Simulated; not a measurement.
# As6V8, r2SCAN: a self-consistent calculation at fixed positions

Program: an electronic-structure code (development build), plane waves with its own PAW datasets. The cell is a slab in vacuum. It was generated, and needn't be a real material.

## Input

Lengths are in Å, energies in eV and positions fractional. Keys for the starting density, mixing and convergence are left out.

```yaml
crystal:
  lattice:
    - [9.193217, 0.0, 0.0]
    - [1.263963, -6.904299, 0.0]
    - [0.0, 0.0, 16.120438]
  atoms:
    - { symbol: As, position: [0.755007, 0.073674, 0.129651] }
    - { symbol: As, position: [0.285489, 0.792812, 0.081562] }
    - { symbol: V, position: [0.013955, 0.954, 0.106975] }
    - { symbol: As, position: [0.659908, 0.605729, 0.062261] }
    - { symbol: As, position: [0.359647, 0.247682, 0.146146] }
    - { symbol: V, position: [0.519772, 0.944392, 0.10001] }
    - { symbol: V, position: [0.743981, 0.756272, 0.191435] }
    - { symbol: V, position: [0.28648, 0.143127, 0.012763] }
    - { symbol: V, position: [0.833795, 0.3708, 0.145596] }
    - { symbol: V, position: [0.181308, 0.476903, 0.049923] }
    - { symbol: As, position: [0.020193, 0.599022, 0.174078] }
    - { symbol: As, position: [0.009725, 0.270766, 0.036964] }
    - { symbol: V, position: [0.575571, 0.283524, 0.040772] }
    - { symbol: V, position: [0.465608, 0.579523, 0.175534] }
kpoints:
  mp_grid: { grid: [2, 3, 1], shift: [0.0, 0.0, 0.0] }
magnetization:
  spin_polarized: false
scf:
  occupations: { method: fermi_dirac }
  lower_state_search: "off"
hamiltonian:
  pseudopotentials: { kind: paw }
  xc: r2scan
basis:
  ecutwfc: 500
```

## Result

- Free energy: -52514.3036 eV per cell, -3751.0217 eV per atom (its zero depends on the PAW datasets)
- Energy extrapolated to zero smearing: -52513.9454 eV per cell
- Valence electrons: 194
- k-points at the start of the run: 4
- Spin: not polarised

Electrons near each atom are the smooth valence density's integral over a sphere (radii in Å: As 1.40, V 1.40). The spheres may overlap, only waves up to 11 Å⁻¹ are summed, and the values aren't ionic charges.

| Atom | Electrons |
|---|---|
| As 1 | 14.52 |
| As 2 | 14.22 |
| V 3 | 11.95 |
| As 4 | 14.26 |
| As 5 | 14.23 |
| V 6 | 12.19 |
| V 7 | 12.01 |
| V 8 | 12.09 |
| V 9 | 12.21 |
| V 10 | 12.17 |
| As 11 | 14.09 |
| As 12 | 14.34 |
| V 13 | 11.94 |
| V 14 | 11.81 |

Long-wave Fourier components of the smooth valence density, as its integral over the cell times exp(-iG·r), in electrons:

| h k l | d, Å | Re | Im |
|---|---|---|---|
| 0 0 1 | 16.120 | 142 | -109 |
| 1 0 0 | 9.043 | -5.78 | 1.90 |
| 0 0 2 | 8.060 | 36.7 | -135 |
| 1 0 1 | 7.887 | 6.82 | -3.74 |
| 1 0 -1 | 7.887 | -17.1 | -8.96 |
| 0 1 0 | 6.904 | -10.0 | -9.96 |
| 0 1 1 | 6.347 | 4.55 | -8.18 |
| 0 1 -1 | 6.347 | -10.4 | -25.4 |
| 1 1 0 | 6.037 | -12.8 | -4.51 |
| 1 0 2 | 6.017 | 5.47 | -15.9 |
| 1 0 -2 | 6.017 | -12.0 | -25.4 |
| 1 1 1 | 5.654 | -1.41 | -2.23 |
| 1 1 -1 | 5.654 | -11.8 | -15.4 |
| 0 0 3 | 5.373 | -33.7 | -82.7 |

This state isn't known to be the ground state.
